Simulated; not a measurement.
# Ba2CsCuO6, PBE +U: a self-consistent calculation at fixed positions

Program: an electronic-structure code (development build), plane waves with its own PAW datasets. The cell is a known structure type with other elements put in, at an estimated volume. It was generated, and needn't be a real material.

## Input

Lengths are in Å, energies in eV and positions fractional. Keys for the starting density, mixing and convergence are left out.

```yaml
crystal:
  lattice:
    - [0.0, 4.33532532, 4.33532532]
    - [4.33532532, 0.0, 4.33532532]
    - [4.33532532, 4.33532532, 0.0]
  atoms:
    - { symbol: Ba, position: [0.25, 0.25, 0.25] }
    - { symbol: Ba, position: [0.75, 0.75, 0.75] }
    - { symbol: Cs, position: [0.0, 0.0, 0.0] }
    - { symbol: Cu, position: [0.5, 0.5, 0.5], spin: 1.0 }
    - { symbol: O, position: [0.72814, 0.27186, 0.27186] }
    - { symbol: O, position: [0.27186, 0.72814, 0.27186] }
    - { symbol: O, position: [0.27186, 0.72814, 0.72814] }
    - { symbol: O, position: [0.72814, 0.27186, 0.72814] }
    - { symbol: O, position: [0.27186, 0.27186, 0.72814] }
    - { symbol: O, position: [0.72814, 0.72814, 0.27186] }
kpoints:
  mp_grid: { grid: [4, 4, 4], shift: [0.0, 0.0, 0.0] }
magnetization:
  spin_polarized: true
scf:
  occupations: { method: tetrahedron }
  lower_state_search: "off"
hamiltonian:
  pseudopotentials: { kind: paw }
  xc: pbe
  hubbard:
    projectors: all-electron-ortho-atomic
    sites: [{ species: Cu, l: d, u_eff: 4.23 }]
basis:
  ecutwfc: 420
```

## Result

- Free energy: -27593.6732 eV per cell, -2759.3673 eV per atom (its zero depends on the PAW datasets)
- Valence electrons: 84
- k-points at the start of the run: 8
- Spin: collinear, with every site's spin moment under 0.01 μB

Electrons near each atom are the smooth valence density's integral over a sphere (radii in Å: Ba 1.40, Cs 1.40, Cu 1.40, O 0.95). The spheres may overlap, only waves up to 11 Å⁻¹ are summed, and the values aren't ionic charges.

| Atom | Electrons |
|---|---|
| Ba 1 | 7.32 |
| Ba 2 | 7.32 |
| Cs 3 | 6.78 |
| Cu 4 | 19.26 |
| O 5 | 5.50 |
| O 6 | 5.50 |
| O 7 | 5.50 |
| O 8 | 5.50 |
| O 9 | 5.50 |
| O 10 | 5.50 |

Eigenvalues of the Hubbard occupation matrices (spin up; spin down):

- Cu 4 3d: 0.81 0.81 1.00 1.00 1.00; 0.81 0.81 1.00 1.00 1.00

Long-wave Fourier components of the smooth valence density, as its integral over the cell times exp(-iG·r), in electrons:

| h k l | d, Å | Re | Im |
|---|---|---|---|
| 0 0 1 | 5.006 | -15.6 | 0.00 |
| 0 1 0 | 5.006 | -15.6 | 0.00 |
| 1 0 0 | 5.006 | -15.6 | 0.00 |
| 1 1 1 | 5.006 | -15.6 | 0.00 |
| 0 1 1 | 4.335 | 21.0 | 0.00 |
| 1 0 1 | 4.335 | 21.0 | 0.00 |
| 1 1 0 | 4.335 | 21.0 | 0.00 |
| 0 1 -1 | 3.066 | 16.1 | 0.00 |
| 1 0 -1 | 3.066 | 16.1 | 0.00 |
| 1 1 2 | 3.066 | 16.1 | 0.00 |
| 1 2 1 | 3.066 | 16.1 | 0.00 |
| 1 -1 0 | 3.066 | 16.1 | 0.00 |
| 2 1 1 | 3.066 | 16.1 | 0.00 |
| 0 1 2 | 2.614 | -10.3 | 0.00 |

This state isn't known to be the ground state.
